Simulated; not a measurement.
# Tl8Sr4, r2SCAN: a self-consistent calculation at fixed positions

Program: an electronic-structure code (development build), plane waves with its own PAW datasets. The cell is strained, with displaced atoms. It was generated, and needn't be a real material.

## Input

Lengths are in Å, energies in eV and positions fractional. Keys for the starting density, mixing and convergence are left out.

```yaml
crystal:
  lattice:
    - [7.594244, 4.517876, -0.185152]
    - [-2.554199, 4.55734, 0.130229]
    - [-0.255369, 0.096085, 8.400801]
  atoms:
    - { symbol: Tl, position: [0.179383, 0.485032, 0.44697] }
    - { symbol: Tl, position: [0.659813, 0.021546, 0.45304] }
    - { symbol: Tl, position: [0.336776, 0.985597, 0.962367] }
    - { symbol: Tl, position: [0.828225, 0.493309, 0.940682] }
    - { symbol: Tl, position: [0.158573, 0.511471, 0.042123] }
    - { symbol: Tl, position: [0.672704, 0.994588, 0.044076] }
    - { symbol: Tl, position: [0.318129, 0.993231, 0.53753] }
    - { symbol: Tl, position: [0.83091, 0.512293, 0.552194] }
    - { symbol: Sr, position: [0.998135, 0.012635, 0.24194] }
    - { symbol: Sr, position: [0.497587, 0.51215, 0.247347] }
    - { symbol: Sr, position: [0.995815, 0.019352, 0.752288] }
    - { symbol: Sr, position: [0.497076, 0.51015, 0.75216] }
kpoints:
  mp_grid: { grid: [2, 4, 2], shift: [0.0, 0.5, 0.0] }
magnetization:
  spin_polarized: false
scf:
  occupations: { method: fermi_dirac, width: 0.1174 }
  lower_state_search: "off"
hamiltonian:
  pseudopotentials: { kind: paw }
  xc: r2scan
basis:
  ecutwfc: 500
```

## Result

- Free energy: -105894.3391 eV per cell, -8824.5283 eV per atom (its zero depends on the PAW datasets)
- Energy extrapolated to zero smearing: -105894.2628 eV per cell
- Valence electrons: 144
- k-points at the start of the run: 8
- Spin: not polarised

Electrons near each atom are the smooth valence density's integral over a sphere (radii in Å: Tl 1.40, Sr 1.40). The spheres may overlap, only waves up to 11 Å⁻¹ are summed, and the values aren't ionic charges.

| Atom | Electrons |
|---|---|
| Tl 1 | 11.36 |
| Tl 2 | 11.34 |
| Tl 3 | 11.35 |
| Tl 4 | 11.37 |
| Tl 5 | 11.35 |
| Tl 6 | 11.36 |
| Tl 7 | 11.36 |
| Tl 8 | 11.34 |
| Sr 9 | 7.99 |
| Sr 10 | 8.00 |
| Sr 11 | 8.00 |
| Sr 12 | 7.99 |

Long-wave Fourier components of the smooth valence density, as its integral over the cell times exp(-iG·r), in electrons:

| h k l | d, Å | Re | Im |
|---|---|---|---|
| 1 0 0 | 8.828 | -0.07 | -0.25 |
| 0 0 1 | 8.387 | 0.94 | 0.03 |
| 1 0 -1 | 6.214 | 3.45 | 0.22 |
| 1 0 1 | 5.955 | -1.51 | 2.67 |
| 0 1 0 | 5.218 | -0.07 | 0.03 |
| 1 1 0 | 4.546 | -9.49 | -2.27 |
| 0 1 1 | 4.535 | -0.18 | 0.54 |
| 1 -1 0 | 4.439 | -12.3 | 2.10 |
| 2 0 0 | 4.414 | -14.2 | 0.03 |
| 0 1 -1 | 4.333 | 0.67 | 4.20 |
| 0 0 2 | 4.194 | 36.0 | 1.47 |
| 1 1 1 | 4.035 | 19.1 | -0.02 |
| 1 -1 -1 | 4.032 | -19.5 | 1.44 |
| 2 0 -1 | 3.976 | 20.2 | 0.59 |

This state isn't known to be the ground state.
